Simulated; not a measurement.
# B4Er2C4, PBE: a self-consistent calculation at fixed positions

Program: an electronic-structure code (development build), plane waves with its own PAW datasets. The cell is strained, with displaced atoms. It was generated, and needn't be a real material.

## Input

Lengths are in Å, energies in eV and positions fractional. Keys for the starting density, mixing and convergence are left out.

```yaml
crystal:
  lattice:
    - [5.50639, -0.049859, 0.073799]
    - [-0.049859, 5.458215, 0.031479]
    - [0.048524, 0.020698, 3.539735]
  atoms:
    - { symbol: B, position: [0.354027, 0.847326, 0.466119] }
    - { symbol: B, position: [0.142316, 0.358271, 0.508459] }
    - { symbol: B, position: [0.636338, 0.128141, 0.505593] }
    - { symbol: B, position: [0.858314, 0.643589, 0.501883] }
    - { symbol: Er, position: [0.994367, 0.992439, 0.022213] }
    - { symbol: Er, position: [0.490758, 0.499713, 0.975862] }
    - { symbol: C, position: [0.161822, 0.6605, 0.480483] }
    - { symbol: C, position: [0.332288, 0.155565, 0.506437] }
    - { symbol: C, position: [0.82864, 0.319069, 0.516956] }
    - { symbol: C, position: [0.66576, 0.848818, 0.500571] }
kpoints:
  mp_grid: { grid: [3, 4, 5], shift: [0.0, 0.5, 0.5] }
magnetization:
  spin_polarized: false
scf:
  occupations: { method: fermi_dirac }
  lower_state_search: "off"
hamiltonian:
  pseudopotentials: { kind: paw }
  xc: pbe
basis:
  ecutwfc: 420
```

## Result

- Free energy: -25802.8265 eV per cell, -2580.2826 eV per atom (its zero depends on the PAW datasets)
- Energy extrapolated to zero smearing: -25802.2945 eV per cell
- Valence electrons: 72
- k-points at the start of the run: 30
- Spin: not polarised

Electrons near each atom are the smooth valence density's integral over a sphere (radii in Å: B 1.15, Er 1.40, C 1.06). The spheres may overlap, only waves up to 11 Å⁻¹ are summed, and the values aren't ionic charges.

| Atom | Electrons |
|---|---|
| B 1 | 3.64 |
| B 2 | 3.51 |
| B 3 | 3.87 |
| B 4 | 3.41 |
| Er 5 | 20.11 |
| Er 6 | 20.08 |
| C 7 | 4.27 |
| C 8 | 4.14 |
| C 9 | 4.12 |
| C 10 | 4.24 |

Long-wave Fourier components of the smooth valence density, as its integral over the cell times exp(-iG·r), in electrons:

| h k l | d, Å | Re | Im |
|---|---|---|---|
| 1 0 0 | 5.504 | 0.01 | -0.44 |
| 0 1 0 | 5.457 | 0.68 | 0.83 |
| 1 -1 0 | 3.912 | 27.3 | 1.19 |
| 1 1 0 | 3.840 | 27.5 | 2.83 |
| 0 0 1 | 3.539 | 13.9 | 0.08 |
| 1 0 1 | 3.014 | -0.35 | -4.52 |
| 0 1 1 | 2.985 | 0.48 | -3.58 |
| 0 1 -1 | 2.953 | -1.46 | 5.00 |
| 1 0 -1 | 2.940 | 0.49 | 3.74 |
| 2 0 0 | 2.752 | 21.7 | 2.35 |
| 0 2 0 | 2.729 | 22.2 | 1.00 |
| 1 1 1 | 2.639 | 30.2 | 1.47 |
| 1 -1 1 | 2.638 | 30.2 | 0.70 |
| 1 -1 -1 | 2.610 | 30.1 | -0.15 |

This state isn't known to be the ground state.
